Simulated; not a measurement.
# Br6Pr2, PBE: a self-consistent calculation at fixed positions

Program: an electronic-structure code (development build), plane waves with its own PAW datasets. The cell matches entry 1539212 of the Crystallography Open Database, at 1.041 times its volume per atom.

## Input

Lengths are in Å, energies in eV and positions fractional. Keys for the starting density, mixing and convergence are left out.

```yaml
crystal:
  lattice:
    - [3.996336, 6.921854, 0.0]
    - [-3.996336, 6.921854, 0.0]
    - [0.0, 0.0, 4.454224]
  atoms:
    - { symbol: Br, position: [0.2971, 0.0858, 0.25] }
    - { symbol: Br, position: [0.9142, 0.3829, 0.75] }
    - { symbol: Br, position: [0.6171, 0.2971, 0.25] }
    - { symbol: Br, position: [0.7029, 0.9142, 0.75] }
    - { symbol: Br, position: [0.0858, 0.6171, 0.25] }
    - { symbol: Br, position: [0.3829, 0.7029, 0.75] }
    - { symbol: Pr, position: [0.6667, 0.6666, 0.25] }
    - { symbol: Pr, position: [0.3334, 0.3333, 0.75] }
kpoints:
  mp_grid: { grid: [3, 3, 4], shift: [0.0, 0.0, 0.5] }
magnetization:
  spin_polarized: false
scf:
  occupations: { method: fermi_dirac }
  lower_state_search: "off"
hamiltonian:
  pseudopotentials: { kind: paw }
  xc: pbe
basis:
  ecutwfc: 420
```

## Result

- Free energy: -30581.8567 eV per cell, -3822.7321 eV per atom (its zero depends on the PAW datasets)
- Energy extrapolated to zero smearing: -30581.3122 eV per cell
- Valence electrons: 68
- k-points at the start of the run: 10
- Spin: not polarised

Electrons near each atom are the smooth valence density's integral over a sphere (radii in Å: Br 1.40, Pr 1.40). The spheres may overlap, only waves up to 11 Å⁻¹ are summed, and the values aren't ionic charges.

| Atom | Electrons |
|---|---|
| Br 1 | 6.09 |
| Br 2 | 6.09 |
| Br 3 | 6.09 |
| Br 4 | 6.09 |
| Br 5 | 6.09 |
| Br 6 | 6.09 |
| Pr 7 | 10.25 |
| Pr 8 | 10.25 |

Long-wave Fourier components of the smooth valence density, as its integral over the cell times exp(-iG·r), in electrons:

| h k l | d, Å | Re | Im |
|---|---|---|---|
| 0 1 0 | 6.922 | -12.6 | 0.00 |
| 1 0 0 | 6.922 | -12.6 | 0.00 |
| 1 1 0 | 6.922 | -12.6 | 0.00 |
| 1 -1 0 | 3.996 | 5.41 | -0.01 |
| 1 2 0 | 3.996 | 5.41 | 0.00 |
| 2 1 0 | 3.996 | 5.41 | 0.00 |
| 0 1 1 | 3.746 | 6.02 | 0.00 |
| 0 1 -1 | 3.746 | -6.02 | 0.00 |
| 1 0 1 | 3.746 | 6.02 | 0.00 |
| 1 0 -1 | 3.746 | -6.02 | 0.00 |
| 1 1 1 | 3.746 | -6.02 | 0.00 |
| 1 1 -1 | 3.746 | 6.02 | 0.00 |
| 0 2 0 | 3.461 | -8.34 | 0.00 |
| 2 0 0 | 3.461 | -8.34 | 0.00 |

This state isn't known to be the ground state.
